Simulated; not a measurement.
# Sr2Cu3S2O2, a composed functional: a self-consistent calculation at fixed positions

Program: an electronic-structure code (development build), plane waves with its own PAW datasets. The cell is strained, with displaced atoms. It was generated, and needn't be a real material.

## Input

Lengths are in Å, energies in eV and positions fractional. Keys for the starting density, mixing and convergence are left out.

```yaml
crystal:
  lattice:
    - [-0.033208, 3.868206, 0.071771]
    - [4.002607, -0.033208, 0.070179]
    - [1.821628, 1.750728, -9.311501]
  atoms:
    - { symbol: Sr, position: [0.573944, 0.586016, 0.828422] }
    - { symbol: Sr, position: [0.39912, 0.395273, 0.215535] }
    - { symbol: Cu, position: [0.948676, 0.981481, 0.009873] }
    - { symbol: S, position: [0.18334, 0.21175, 0.668356] }
    - { symbol: S, position: [0.838436, 0.907092, 0.33305] }
    - { symbol: Cu, position: [0.250646, 0.758659, 0.494389] }
    - { symbol: Cu, position: [0.73753, 0.176692, 0.5171] }
    - { symbol: O, position: [0.97079, 0.471918, 0.015223] }
    - { symbol: O, position: [0.46969, 0.954132, 0.982702] }
kpoints:
  mp_grid: { grid: [5, 5, 2], shift: [0.5, 0.5, 0.5] }
magnetization:
  spin_polarized: false
scf:
  occupations: { method: methfessel_paxton, width: 0.0113 }
  lower_state_search: "off"
hamiltonian:
  pseudopotentials: { kind: paw }
  xc: { exchange: r2scan, correlation: pbe }
basis:
  ecutwfc: 500
```

## Result

- Free energy: -29957.9539 eV per cell, -3328.6615 eV per atom (its zero depends on the PAW datasets)
- Energy extrapolated to zero smearing: -29957.9539 eV per cell
- Valence electrons: 101
- k-points at the start of the run: 25
- Spin: not polarised

Electrons near each atom are the smooth valence density's integral over a sphere (radii in Å: Sr 1.40, Cu 1.40, S 1.32, O 0.95). The spheres may overlap, only waves up to 11 Å⁻¹ are summed, and the values aren't ionic charges.

| Atom | Electrons |
|---|---|
| Sr 1 | 8.16 |
| Sr 2 | 8.04 |
| Cu 3 | 18.95 |
| S 4 | 5.43 |
| S 5 | 5.54 |
| Cu 6 | 18.48 |
| Cu 7 | 18.67 |
| O 8 | 5.68 |
| O 9 | 5.72 |

Long-wave Fourier components of the smooth valence density, as its integral over the cell times exp(-iG·r), in electrons:

| h k l | d, Å | Re | Im |
|---|---|---|---|
| 0 0 1 | 9.373 | -5.88 | -0.55 |
| 0 0 2 | 4.687 | 46.1 | -1.41 |
| 0 1 0 | 3.941 | 17.8 | 1.86 |
| 0 1 1 | 3.884 | 2.79 | 1.00 |
| 1 0 0 | 3.814 | 7.05 | 3.87 |
| 1 0 1 | 3.759 | 9.19 | 3.16 |
| 0 1 -1 | 3.425 | 1.90 | 2.78 |
| 1 0 -1 | 3.343 | 12.9 | 7.83 |
| 0 1 2 | 3.316 | 14.8 | 4.55 |
| 1 0 2 | 3.235 | 15.1 | 0.70 |
| 0 0 3 | 3.124 | -7.55 | 3.92 |
| 1 -1 0 | 2.805 | -9.22 | 9.51 |
| 0 1 -2 | 2.785 | 34.1 | 7.20 |
| 1 1 1 | 2.756 | -9.15 | -5.87 |

This state isn't known to be the ground state.
